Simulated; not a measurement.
# H4Se2CdN2Cl2, a composed functional: a self-consistent calculation at fixed positions

Program: an electronic-structure code (development build), plane waves with its own PAW datasets. The cell is a stack of two films. It was generated, and needn't be a real material.

## Input

Lengths are in Å, energies in eV and positions fractional. Keys for the starting density, mixing and convergence are left out.

```yaml
crystal:
  lattice:
    - [3.951571, 0.013622, 0.011619]
    - [-0.019636, -5.712603, -0.000485]
    - [0.029569, 0.000856, 10.052906]
  atoms:
    - { symbol: H, position: [0.021711, 0.394867, 0.111707] }
    - { symbol: H, position: [0.619957, 0.945679, 0.334856] }
    - { symbol: H, position: [0.078342, 0.890256, 0.109565] }
    - { symbol: H, position: [0.585455, 0.412257, 0.312463] }
    - { symbol: Se, position: [0.626889, 0.143649, 0.096459] }
    - { symbol: Se, position: [0.05657, 0.662371, 0.337078] }
    - { symbol: Cd, position: [0.603437, 0.523218, 0.91657] }
    - { symbol: "N", position: [0.638786, 0.27833, 0.553001] }
    - { symbol: "N", position: [0.681032, 0.766587, 0.789108] }
    - { symbol: Cl, position: [0.18712, 0.716689, 0.505783] }
    - { symbol: Cl, position: [0.170569, 0.261934, 0.81452] }
kpoints:
  mp_grid: { grid: [5, 3, 2], shift: [0.0, 0.5, 0.0] }
magnetization:
  spin_polarized: false
scf:
  occupations: { method: cold, width: 0.0108 }
  lower_state_search: "off"
hamiltonian:
  pseudopotentials: { kind: paw }
  xc: { exchange: rpbe, correlation: vwn5 }
basis:
  ecutwfc: 420
```

## Result

- Free energy: -22379.2811 eV per cell, -2034.4801 eV per atom (its zero depends on the PAW datasets)
- Energy extrapolated to zero smearing: -22379.2812 eV per cell
- Valence electrons: 80
- k-points at the start of the run: 16
- Spin: not polarised

Electrons near each atom are the smooth valence density's integral over a sphere (radii in Å: H 0.66, Se 1.40, Cd 1.40, N 1.02, Cl 1.28). The spheres may overlap, only waves up to 11 Å⁻¹ are summed, and the values aren't ionic charges.

| Atom | Electrons |
|---|---|
| H 1 | 0.52 |
| H 2 | 0.48 |
| H 3 | 0.50 |
| H 4 | 0.48 |
| Se 5 | 14.58 |
| Se 6 | 15.44 |
| Cd 7 | 18.92 |
| N 8 | 4.07 |
| N 9 | 4.39 |
| Cl 10 | 6.68 |
| Cl 11 | 6.15 |

Long-wave Fourier components of the smooth valence density, as its integral over the cell times exp(-iG·r), in electrons:

| h k l | d, Å | Re | Im |
|---|---|---|---|
| 0 0 1 | 10.053 | 14.4 | -2.48 |
| 0 1 0 | 5.713 | -17.7 | 3.03 |
| 0 0 2 | 5.026 | 7.30 | 16.6 |
| 0 1 -1 | 4.967 | -6.58 | -7.58 |
| 0 1 1 | 4.966 | 2.16 | -22.2 |
| 1 0 0 | 3.951 | -9.32 | 12.7 |
| 0 1 -2 | 3.774 | 17.2 | 19.4 |
| 0 1 2 | 3.773 | -24.0 | -31.0 |
| 1 0 1 | 3.685 | -23.8 | 6.02 |
| 1 0 -1 | 3.670 | -17.3 | 27.9 |
| 0 0 3 | 3.351 | -2.71 | 0.91 |
| 1 -1 0 | 3.260 | -7.55 | -14.5 |
| 1 1 0 | 3.239 | 8.42 | 13.4 |
| 1 0 2 | 3.115 | -7.45 | 13.1 |

This state isn't known to be the ground state.
